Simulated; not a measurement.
# Zn2Na2Sb2, r2SCAN: a self-consistent calculation at fixed positions

Program: an electronic-structure code (development build), plane waves with its own PAW datasets. The cell is strained, with displaced atoms. It was generated, and needn't be a real material.

## Input

Lengths are in Å, energies in eV and positions fractional. Keys for the starting density, mixing and convergence are left out.

```yaml
crystal:
  lattice:
    - [4.459867, -0.061154, -0.13997]
    - [-0.061154, 4.254893, -0.038581]
    - [-0.23612, -0.065083, 7.468391]
  atoms:
    - { symbol: Zn, position: [0.75434, 0.322515, 0.526964] }
    - { symbol: Zn, position: [0.213215, 0.677383, 0.490478] }
    - { symbol: Na, position: [0.236016, 0.321135, 0.154175] }
    - { symbol: Na, position: [0.712208, 0.814777, 0.806652] }
    - { symbol: Sb, position: [0.311945, 0.295794, 0.725041] }
    - { symbol: Sb, position: [0.77532, 0.700096, 0.282966] }
kpoints:
  mp_grid: { grid: [4, 4, 3], shift: [0.5, 0.0, 0.0] }
magnetization:
  spin_polarized: false
scf:
  occupations: { method: fermi_dirac, width: 0.0102 }
  lower_state_search: "off"
hamiltonian:
  pseudopotentials: { kind: paw }
  xc: r2scan
basis:
  ecutwfc: 500
```

## Result

- Free energy: -22627.6818 eV per cell, -3771.2803 eV per atom (its zero depends on the PAW datasets)
- Energy extrapolated to zero smearing: -22627.6818 eV per cell
- Valence electrons: 72
- k-points at the start of the run: 24
- Spin: not polarised

Electrons near each atom are the smooth valence density's integral over a sphere (radii in Å: Zn 1.40, Na 1.40, Sb 1.40). The spheres may overlap, only waves up to 11 Å⁻¹ are summed, and the values aren't ionic charges.

| Atom | Electrons |
|---|---|
| Zn 1 | 11.42 |
| Zn 2 | 11.48 |
| Na 3 | 8.29 |
| Na 4 | 8.33 |
| Sb 5 | 13.38 |
| Sb 6 | 13.36 |

Long-wave Fourier components of the smooth valence density, as the integral over the cell of the density times exp(-iG·r), in electrons:

| h k l | d, Å | Re | Im |
|---|---|---|---|
| 0 0 1 | 7.456 | -19.5 | 2.27 |
| 1 0 0 | 4.452 | -1.17 | 0.81 |
| 0 1 0 | 4.253 | -15.7 | 0.03 |
| 1 0 -1 | 3.934 | -8.07 | 5.60 |
| 0 0 2 | 3.728 | -9.60 | -3.01 |
| 0 1 -1 | 3.725 | -1.65 | -6.99 |
| 1 0 1 | 3.720 | 2.84 | -10.2 |
| 0 1 1 | 3.664 | 18.4 | 3.04 |
| 1 -1 0 | 3.121 | 12.3 | 0.68 |
| 1 1 0 | 3.032 | -14.6 | 9.17 |
| 1 0 -2 | 2.952 | 17.5 | -3.09 |
| 1 -1 -1 | 2.910 | 20.9 | 5.29 |
| 1 1 -1 | 2.866 | -11.6 | -1.90 |
| 1 -1 1 | 2.848 | 14.2 | 6.16 |

This state isn't known to be the ground state.
